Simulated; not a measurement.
# K16F15N, r2SCAN: a self-consistent calculation at fixed positions

Program: an electronic-structure code (development build), plane waves with its own PAW datasets. The cell is a crystal's, with a point defect. It was generated, and needn't be a real material.

## Input

Lengths are in Å, energies in eV and positions fractional. Keys for the starting density, mixing and convergence are left out.

```yaml
crystal:
  lattice:
    - [-5.41332169, 5.41332169, 5.41332169]
    - [5.41332169, -5.41332169, 5.41332169]
    - [5.41332169, 5.41332169, -5.41332169]
  atoms:
    - { symbol: K, position: [0.991097535, 0.991097535, 0.0] }
    - { symbol: K, position: [0.991097535, 0.25, 0.741097535] }
    - { symbol: K, position: [0.0, 0.5, 0.5] }
    - { symbol: K, position: [0.0, 0.75, 0.25] }
    - { symbol: K, position: [0.25, 0.991097535, 0.741097535] }
    - { symbol: K, position: [0.25, 0.25, 0.5] }
    - { symbol: K, position: [0.25, 0.508902465, 0.258902465] }
    - { symbol: K, position: [0.25, 0.75, 0.0] }
    - { symbol: K, position: [0.5, 0.0, 0.5] }
    - { symbol: K, position: [0.508902465, 0.25, 0.258902465] }
    - { symbol: K, position: [0.508902465, 0.508902465, 0.0] }
    - { symbol: K, position: [0.5, 0.75, 0.75] }
    - { symbol: K, position: [0.75, 0.0, 0.25] }
    - { symbol: K, position: [0.75, 0.25, 0.0] }
    - { symbol: K, position: [0.75, 0.5, 0.75] }
    - { symbol: K, position: [0.75, 0.75, 0.5] }
    - { symbol: F, position: [0.5, 0.5, 0.5] }
    - { symbol: F, position: [0.5, 0.75, 0.25] }
    - { symbol: F, position: [0.5, 0.0, 0.0] }
    - { symbol: F, position: [0.5, 0.25, 0.75] }
    - { symbol: F, position: [0.75, 0.5, 0.25] }
    - { symbol: F, position: [0.75, 0.75, 0.0] }
    - { symbol: F, position: [0.75, 0.0, 0.75] }
    - { symbol: F, position: [0.75, 0.25, 0.5] }
    - { symbol: F, position: [0.0, 0.5, 0.0] }
    - { symbol: F, position: [0.0, 0.75, 0.75] }
    - { symbol: F, position: [0.0, 0.0, 0.5] }
    - { symbol: F, position: [0.0, 0.25, 0.25] }
    - { symbol: F, position: [0.25, 0.5, 0.75] }
    - { symbol: F, position: [0.25, 0.75, 0.5] }
    - { symbol: F, position: [0.25, 0.0, 0.25] }
    - { symbol: "N", position: [0.25, 0.25, 0.0], spin: 2.0 }
kpoints:
  mp_grid: { grid: [3, 3, 3], shift: [0.5, 0.5, 0.5] }
magnetization:
  spin_polarized: true
scf:
  occupations: { method: fermi_dirac, width: 0.0433 }
hamiltonian:
  pseudopotentials: { kind: paw }
  xc: r2scan
basis:
  ecutwfc: 500
```

## Result

- Free energy: -37252.4849 eV per cell, -1164.1402 eV per atom (its zero depends on the PAW datasets)
- Energy extrapolated to zero smearing: -37252.4849 eV per cell
- Valence electrons: 254
- k-points at the start of the run: 14 (the crystal's symmetry wasn't imposed)
- Spin: collinear

Electrons near each atom are the smooth valence density's integral over a sphere (radii in Å: K 1.40, F 0.96, N 1.02). The spheres may overlap, only waves up to 11 Å⁻¹ are summed, and the values aren't ionic charges. The spin moments are the program's own, from other spheres that don't overlap.

| Atom | Electrons | Spin moment, μB |
|---|---|---|
| K 1 | 7.88 | 0.00 |
| K 2 | 7.86 | 0.01 |
| K 3 | 7.85 | 0.00 |
| K 4 | 7.85 | 0.00 |
| K 5 | 7.86 | 0.01 |
| K 6 | 7.86 | 0.00 |
| K 7 | 7.86 | 0.01 |
| K 8 | 7.86 | 0.00 |
| K 9 | 7.85 | 0.00 |
| K 10 | 7.86 | 0.01 |
| K 11 | 7.88 | 0.00 |
| K 12 | 7.85 | 0.00 |
| K 13 | 7.85 | 0.00 |
| K 14 | 7.86 | 0.00 |
| K 15 | 7.85 | 0.00 |
| K 16 | 7.86 | 0.00 |
| F 17 | 6.71 | 0.00 |
| F 18 | 6.71 | 0.00 |
| F 19 | 6.71 | 0.00 |
| F 20 | 6.71 | 0.00 |
| F 21 | 6.71 | 0.00 |
| F 22 | 6.72 | 0.00 |
| F 23 | 6.71 | 0.00 |
| F 24 | 6.72 | 0.00 |
| F 25 | 6.71 | 0.00 |
| F 26 | 6.71 | 0.00 |
| F 27 | 6.71 | 0.00 |
| F 28 | 6.71 | 0.00 |
| F 29 | 6.71 | 0.00 |
| F 30 | 6.72 | 0.00 |
| F 31 | 6.71 | 0.00 |
| N 32 | 4.37 | 1.72 |

Long-wave Fourier components of the smooth valence density, as its integral over the cell times exp(-iG·r), in electrons:

| h k l | d, Å | Re | Im |
|---|---|---|---|
| 0 0 1 | 7.656 | -3.77 | 0.00 |
| 0 1 0 | 7.656 | 0.00 | 3.83 |
| 0 1 -1 | 7.656 | 0.00 | 3.83 |
| 1 0 0 | 7.656 | 0.00 | 3.83 |
| 1 0 -1 | 7.656 | 0.00 | 3.83 |
| 1 -1 0 | 7.656 | -3.77 | 0.00 |
| 1 1 -1 | 5.413 | 2.20 | 0.00 |
| 1 -1 1 | 5.413 | -2.00 | 0.00 |
| 1 -1 -1 | 5.413 | -2.00 | 0.00 |
| 0 1 1 | 4.420 | 0.00 | 3.54 |
| 0 1 -2 | 4.420 | 0.00 | 3.54 |
| 0 2 -1 | 4.420 | 3.65 | 0.00 |
| 1 0 1 | 4.420 | 0.00 | 3.54 |
| 1 0 -2 | 4.420 | 0.00 | 3.54 |

This state isn't known to be the ground state.
